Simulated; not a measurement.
# O8S2Hg2, PBE: a self-consistent calculation at fixed positions

Program: an electronic-structure code (development build), plane waves with its own PAW datasets. The cell is strained, with displaced atoms. It was generated, and needn't be a real material.

## Input

Lengths are in Å, energies in eV and positions fractional. Keys for the starting density, mixing and convergence are left out.

```yaml
crystal:
  lattice:
    - [4.944597, -0.042722, 0.061587]
    - [-0.043026, 4.948959, 0.064308]
    - [0.084713, 0.087831, 6.44345]
  atoms:
    - { symbol: O, position: [0.711334, 0.037912, 0.0016] }
    - { symbol: O, position: [0.278954, 0.546715, 0.502792] }
    - { symbol: S, position: [0.673238, 0.742968, 0.994406] }
    - { symbol: S, position: [0.322012, 0.238412, 0.5008] }
    - { symbol: O, position: [0.81894, 0.606168, 0.174908] }
    - { symbol: O, position: [0.812457, 0.602849, 0.825457] }
    - { symbol: O, position: [0.190317, 0.104884, 0.677698] }
    - { symbol: O, position: [0.191878, 0.100743, 0.318595] }
    - { symbol: Hg, position: [0.170838, 0.264716, 0.997856] }
    - { symbol: Hg, position: [0.821179, 0.751378, 0.502384] }
    - { symbol: O, position: [0.370164, 0.682769, 0.995722] }
    - { symbol: O, position: [0.623101, 0.182016, 0.507401] }
kpoints:
  mp_grid: { grid: [4, 4, 3], shift: [0.5, 0.0, 0.0] }
magnetization:
  spin_polarized: false
scf:
  occupations: { method: fermi_dirac, width: 0.0166 }
  lower_state_search: "off"
hamiltonian:
  pseudopotentials: { kind: paw }
  xc: pbe
basis:
  ecutwfc: 420
```

## Result

- Free energy: -33962.0755 eV per cell, -2830.1730 eV per atom (its zero depends on the PAW datasets)
- Energy extrapolated to zero smearing: -33962.0755 eV per cell
- Valence electrons: 100
- k-points at the start of the run: 24
- Spin: not polarised

Electrons near each atom are the smooth valence density's integral over a sphere (radii in Å: O 0.95, S 1.32, Hg 1.40). The spheres may overlap, only waves up to 11 Å⁻¹ are summed, and the values aren't ionic charges.

| Atom | Electrons |
|---|---|
| O 1 | 5.90 |
| O 2 | 5.80 |
| S 3 | 9.78 |
| S 4 | 9.64 |
| O 5 | 5.85 |
| O 6 | 5.95 |
| O 7 | 5.99 |
| O 8 | 5.86 |
| Hg 9 | 18.37 |
| Hg 10 | 18.36 |
| O 11 | 5.84 |
| O 12 | 5.84 |

Long-wave Fourier components of the smooth valence density, as the integral over the cell of the density times exp(-iG·r), in electrons:

| h k l | d, Å | Re | Im |
|---|---|---|---|
| 0 0 1 | 6.440 | 0.28 | 1.06 |
| 0 1 0 | 4.947 | -1.09 | 0.47 |
| 1 0 0 | 4.943 | 9.62 | -0.09 |
| 0 1 1 | 3.975 | -3.29 | -11.4 |
| 1 0 1 | 3.971 | 0.56 | -9.97 |
| 0 1 -1 | 3.873 | -3.43 | -10.7 |
| 1 0 -1 | 3.873 | 0.86 | -9.30 |
| 1 -1 0 | 3.528 | 30.6 | -1.04 |
| 1 1 0 | 3.466 | -32.7 | -1.53 |
| 0 0 2 | 3.220 | 38.4 | -0.47 |
| 1 1 1 | 3.100 | -2.08 | -16.3 |
| 1 -1 -1 | 3.095 | -2.01 | 17.8 |
| 1 -1 1 | 3.093 | -2.58 | 18.4 |
| 1 1 -1 | 3.006 | -2.03 | -15.7 |

This state isn't known to be the ground state.
